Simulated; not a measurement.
# BaN2P10, PBE: a self-consistent calculation at fixed positions

Program: an electronic-structure code (development build), plane waves with its own PAW datasets. The cell is a known structure type with other elements put in, then strained and with its atoms displaced. It was generated, and needn't be a real material.

## Input

Lengths are in Å, energies in eV and positions fractional. Keys for the starting density, mixing and convergence are left out.

```yaml
crystal:
  lattice:
    - [2.764404, 4.780011, -0.009231]
    - [-2.778227, 4.787992, 0.011264]
    - [-2.806708, 1.600549, 8.993904]
  atoms:
    - { symbol: Ba, position: [0.471804, 0.99051, 0.496058] }
    - { symbol: "N", position: [0.355046, 0.333586, 0.996013] }
    - { symbol: "N", position: [0.660834, 0.626621, 0.008187] }
    - { symbol: P, position: [0.094442, 0.843828, 0.220235] }
    - { symbol: P, position: [0.8907, 0.16022, 0.771848] }
    - { symbol: P, position: [0.136619, 0.724616, 0.399693] }
    - { symbol: P, position: [0.833997, 0.31459, 0.587708] }
    - { symbol: P, position: [0.03694, 0.22251, 0.170827] }
    - { symbol: P, position: [0.701909, 0.921231, 0.166759] }
    - { symbol: P, position: [0.324503, 0.590607, 0.157438] }
    - { symbol: P, position: [0.939647, 0.800577, 0.838143] }
    - { symbol: P, position: [0.25861, 0.107718, 0.848691] }
    - { symbol: P, position: [0.601303, 0.454066, 0.848945] }
kpoints:
  mp_grid: { grid: [4, 4, 2], shift: [0.5, 0.0, 0.5] }
magnetization:
  spin_polarized: false
scf:
  occupations: { method: fermi_dirac }
  lower_state_search: "off"
hamiltonian:
  pseudopotentials: { kind: paw }
  xc: pbe
basis:
  ecutwfc: 420
```

## Result

- Free energy: -14249.8559 eV per cell, -1096.1428 eV per atom (its zero depends on the PAW datasets)
- Energy extrapolated to zero smearing: -14249.7771 eV per cell
- Valence electrons: 70
- k-points at the start of the run: 16
- Spin: not polarised

Electrons near each atom are the smooth valence density's integral over a sphere (radii in Å: Ba 1.40, N 1.02, P 1.39). The spheres may overlap, only waves up to 11 Å⁻¹ are summed, and the values aren't ionic charges.

| Atom | Electrons |
|---|---|
| Ba 1 | 7.37 |
| N 2 | 4.47 |
| N 3 | 4.44 |
| P 4 | 7.60 |
| P 5 | 7.05 |
| P 6 | 5.35 |
| P 7 | 5.25 |
| P 8 | 4.76 |
| P 9 | 4.50 |
| P 10 | 5.20 |
| P 11 | 4.87 |
| P 12 | 4.47 |
| P 13 | 4.72 |

Long-wave Fourier components of the smooth valence density, as its integral over the cell times exp(-iG·r), in electrons:

| h k l | d, Å | Re | Im |
|---|---|---|---|
| 0 0 1 | 8.983 | 9.20 | -1.08 |
| 0 1 1 | 4.733 | 0.49 | -1.49 |
| 1 0 0 | 4.711 | -0.57 | -0.94 |
| 1 1 0 | 4.710 | 2.93 | -1.13 |
| 1 0 -1 | 4.522 | 5.84 | 1.01 |
| 0 1 0 | 4.514 | 3.67 | 0.22 |
| 1 1 1 | 4.509 | 6.71 | 2.05 |
| 0 0 2 | 4.492 | 2.18 | 0.40 |
| 0 1 2 | 3.923 | -6.70 | 0.15 |
| 1 1 -1 | 3.900 | -3.48 | 1.18 |
| 1 0 1 | 3.893 | -7.15 | -0.37 |
| 1 0 -2 | 3.591 | -15.2 | -0.21 |
| 1 1 2 | 3.579 | -12.8 | -2.04 |
| 0 1 -1 | 3.574 | -13.8 | -0.09 |

This state isn't known to be the ground state.
